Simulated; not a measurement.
# F8Cs2As2Se, r2SCAN: a self-consistent calculation at fixed positions

Program: an electronic-structure code (development build), plane waves with its own PAW datasets. The cell is a crystal's, with a point defect. It was generated, and needn't be a real material.

## Input

Lengths are in Å, energies in eV and positions fractional. Keys for the starting density, mixing and convergence are left out.

```yaml
crystal:
  lattice:
    - [6.809461, 0.100826, 0.06656]
    - [0.074471, 5.142313, -0.043985]
    - [-3.193046, -0.119577, 8.242275]
  atoms:
    - { symbol: F, position: [0.571419, 0.970123, 0.711294] }
    - { symbol: F, position: [0.466069, 0.453121, 0.291209] }
    - { symbol: Cs, position: [0.080927, 0.783999, 0.768242] }
    - { symbol: Cs, position: [0.907675, 0.282761, 0.224641] }
    - { symbol: F, position: [0.487343, 0.359072, 0.869913] }
    - { symbol: F, position: [0.504546, 0.840309, 0.126053] }
    - { symbol: As, position: [0.545729, 0.323627, 0.69321] }
    - { symbol: As, position: [0.447709, 0.809287, 0.322184] }
    - { symbol: F, position: [0.841207, 0.309587, 0.814059] }
    - { symbol: F, position: [0.146994, 0.81248, 0.176651] }
    - { symbol: F, position: [0.225524, 0.273894, 0.591713] }
    - { symbol: F, position: [0.744662, 0.802419, 0.427903] }
    - { symbol: Se, position: [0.382966, 0.880617, 0.526881] }
kpoints:
  mp_grid: { grid: [3, 4, 2], shift: [0.5, 0.0, 0.0] }
magnetization:
  spin_polarized: false
scf:
  occupations: { method: fermi_dirac }
  lower_state_search: "off"
hamiltonian:
  pseudopotentials: { kind: paw }
  xc: r2scan
basis:
  ecutwfc: 500
```

## Result

- Free energy: -33057.3751 eV per cell, -2542.8750 eV per atom (its zero depends on the PAW datasets)
- Energy extrapolated to zero smearing: -33057.3618 eV per cell
- Valence electrons: 120
- k-points at the start of the run: 14
- Spin: not polarised

Electrons near each atom are the smooth valence density's integral over a sphere (radii in Å: F 0.96, Cs 1.40, As 1.40, Se 1.40). The spheres may overlap, only waves up to 11 Å⁻¹ are summed, and the values aren't ionic charges.

| Atom | Electrons |
|---|---|
| F 1 | 6.90 |
| F 2 | 6.72 |
| Cs 3 | 6.67 |
| Cs 4 | 6.67 |
| F 5 | 6.77 |
| F 6 | 6.68 |
| As 7 | 14.85 |
| As 8 | 15.01 |
| F 9 | 6.73 |
| F 10 | 6.71 |
| F 11 | 6.71 |
| F 12 | 6.71 |
| Se 13 | 16.02 |

Long-wave Fourier components of the smooth valence density, as its integral over the cell times exp(-iG·r), in electrons:

| h k l | d, Å | Re | Im |
|---|---|---|---|
| 0 0 1 | 8.272 | -23.8 | 3.89 |
| 1 0 0 | 6.373 | -41.7 | -8.47 |
| 1 0 -1 | 6.215 | 24.3 | 10.3 |
| 0 1 0 | 5.140 | 9.71 | 9.29 |
| 0 1 -1 | 4.401 | -40.1 | -4.84 |
| 1 0 1 | 4.361 | 9.77 | 7.18 |
| 0 1 1 | 4.332 | 18.9 | -13.8 |
| 1 0 -2 | 4.211 | 16.1 | -8.57 |
| 0 0 2 | 4.136 | -25.7 | -4.31 |
| 1 1 0 | 4.043 | 8.22 | -13.7 |
| 1 1 -1 | 4.028 | 36.6 | 9.79 |
| 1 -1 0 | 3.960 | -17.6 | 0.33 |
| 1 -1 -1 | 3.897 | -21.9 | -6.42 |
| 2 0 -1 | 3.402 | -5.93 | -8.39 |

This state isn't known to be the ground state.
